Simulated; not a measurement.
# Er2Ir4, a composed functional: a self-consistent calculation at fixed positions

Program: an electronic-structure code (development build), plane waves with its own PAW datasets. The cell is a known structure type with other elements put in, at an estimated volume. It was generated, and needn't be a real material.

## Input

Lengths are in Å, energies in eV and positions fractional. Keys for the starting density, mixing and convergence are left out.

```yaml
crystal:
  lattice:
    - [0.0, 3.764088, 3.764088]
    - [3.764088, 0.0, 3.764088]
    - [3.764088, 3.764088, 0.0]
  atoms:
    - { symbol: Er, position: [0.0, 0.0, 0.0] }
    - { symbol: Er, position: [0.25, 0.25, 0.25] }
    - { symbol: Ir, position: [0.625, 0.625, 0.625] }
    - { symbol: Ir, position: [0.125, 0.625, 0.625] }
    - { symbol: Ir, position: [0.625, 0.625, 0.125] }
    - { symbol: Ir, position: [0.625, 0.125, 0.625] }
kpoints:
  mp_grid: { grid: [4, 4, 4], shift: [0.0, 0.0, 0.0] }
magnetization:
  spin_polarized: false
scf:
  occupations: { method: tetrahedron }
  lower_state_search: "off"
hamiltonian:
  pseudopotentials: { kind: paw }
  xc: { exchange: rpw86, correlation: lda }
basis:
  ecutwfc: 420
```

## Result

- Free energy: -72875.9452 eV per cell, -12145.9909 eV per atom (its zero depends on the PAW datasets)
- Valence electrons: 112
- k-points at the start of the run: 8
- Spin: not polarised

Electrons near each atom are the smooth valence density's integral over a sphere (radii in Å: Er 1.40, Ir 1.40). The spheres may overlap, only waves up to 11 Å⁻¹ are summed, and the values aren't ionic charges.

| Atom | Electrons |
|---|---|
| Er 1 | 20.14 |
| Er 2 | 20.14 |
| Ir 3 | 16.19 |
| Ir 4 | 16.19 |
| Ir 5 | 16.19 |
| Ir 6 | 16.19 |

Long-wave Fourier components of the smooth valence density, as its integral over the cell times exp(-iG·r), in electrons:

| h k l | d, Å | Re | Im |
|---|---|---|---|
| 0 0 1 | 4.346 | -0.83 | 0.83 |
| 0 1 0 | 4.346 | -0.83 | 0.83 |
| 1 0 0 | 4.346 | -0.83 | 0.83 |
| 1 1 1 | 4.346 | -0.83 | -0.83 |
| 1 1 2 | 2.662 | 26.6 | 0.00 |
| 1 2 1 | 2.662 | 26.6 | 0.00 |
| 1 -1 0 | 2.662 | 26.6 | 0.00 |
| 2 1 1 | 2.662 | 26.6 | 0.00 |
| 0 1 -1 | 2.662 | 26.6 | 0.00 |
| 1 0 -1 | 2.662 | 26.6 | 0.00 |
| 1 2 0 | 2.270 | 21.7 | 21.7 |
| 1 2 2 | 2.270 | 21.7 | -21.7 |
| 1 -1 1 | 2.270 | 21.7 | -21.7 |
| 1 -1 -1 | 2.270 | 21.7 | 21.7 |

A later search on this cell and these settings reached a state 7.3 meV per atom lower, so the state above isn't the ground state.
